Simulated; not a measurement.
# S2F2Y2, r2SCAN: a self-consistent calculation at fixed positions

Program: an electronic-structure code (development build), plane waves with its own PAW datasets. The cell is a slab in vacuum. It was generated, and needn't be a real material.

## Input

Lengths are in Å, energies in eV and positions fractional. Keys for the starting density, mixing and convergence are left out.

```yaml
crystal:
  lattice:
    - [3.834398, 0.0, 0.0]
    - [-0.050063, -6.895843, 0.0]
    - [0.0, 0.0, 18.92611638]
  atoms:
    - { symbol: S, position: [0.2618, 0.652898, 0.46159073] }
    - { symbol: S, position: [0.800627, 0.386204, 0.54329664] }
    - { symbol: F, position: [0.754865, 0.003167, 0.44911486] }
    - { symbol: F, position: [0.297331, 0.012144, 0.54574545] }
    - { symbol: "Y", position: [0.271471, 0.232865, 0.45661925] }
    - { symbol: "Y", position: [0.753792, 0.737794, 0.55088515] }
kpoints:
  mp_grid: { grid: [5, 3, 1], shift: [0.5, 0.0, 0.0] }
magnetization:
  spin_polarized: false
scf:
  occupations: { method: methfessel_paxton, width: 0.0129 }
  lower_state_search: "off"
hamiltonian:
  pseudopotentials: { kind: paw }
  xc: r2scan
efield:
  axis: 3
  dipole_correction: true
  amplitude: -0.059
basis:
  ecutwfc: 500
```

## Result

- Free energy: -11159.1510 eV per cell, -1859.8585 eV per atom (its zero depends on the PAW datasets)
- Energy extrapolated to zero smearing: -11159.1510 eV per cell
- Valence electrons: 48
- k-points at the start of the run: 8
- Spin: not polarised

Electrons near each atom are the smooth valence density's integral over a sphere (radii in Å: S 1.32, F 0.96, Y 1.40). The spheres may overlap, only waves up to 11 Å⁻¹ are summed, and the values aren't ionic charges.

| Atom | Electrons |
|---|---|
| S 1 | 5.38 |
| S 2 | 5.47 |
| F 3 | 6.70 |
| F 4 | 6.71 |
| Y 5 | 8.71 |
| Y 6 | 8.91 |

Long-wave Fourier components of the smooth valence density, as its integral over the cell times exp(-iG·r), in electrons:

| h k l | d, Å | Re | Im |
|---|---|---|---|
| 0 0 1 | 18.926 | -45.3 | 0.45 |
| 0 0 2 | 9.463 | 37.7 | -0.75 |
| 0 1 0 | 6.896 | 6.71 | 0.30 |
| 0 1 1 | 6.479 | -9.02 | -1.25 |
| 0 1 -1 | 6.479 | -3.74 | 0.85 |
| 0 0 3 | 6.309 | -27.0 | 0.80 |
| 0 1 2 | 5.573 | 10.3 | 1.78 |
| 0 1 -2 | 5.573 | 0.50 | -1.92 |
| 0 0 4 | 4.731 | 15.1 | -0.64 |
| 0 1 3 | 4.655 | -10.3 | -1.82 |
| 0 1 -3 | 4.655 | 2.66 | 2.66 |
| 0 1 4 | 3.901 | 8.99 | 1.46 |
| 0 1 -4 | 3.901 | -5.42 | -2.93 |
| 1 0 0 | 3.834 | -1.45 | 0.20 |

This state isn't known to be the ground state.
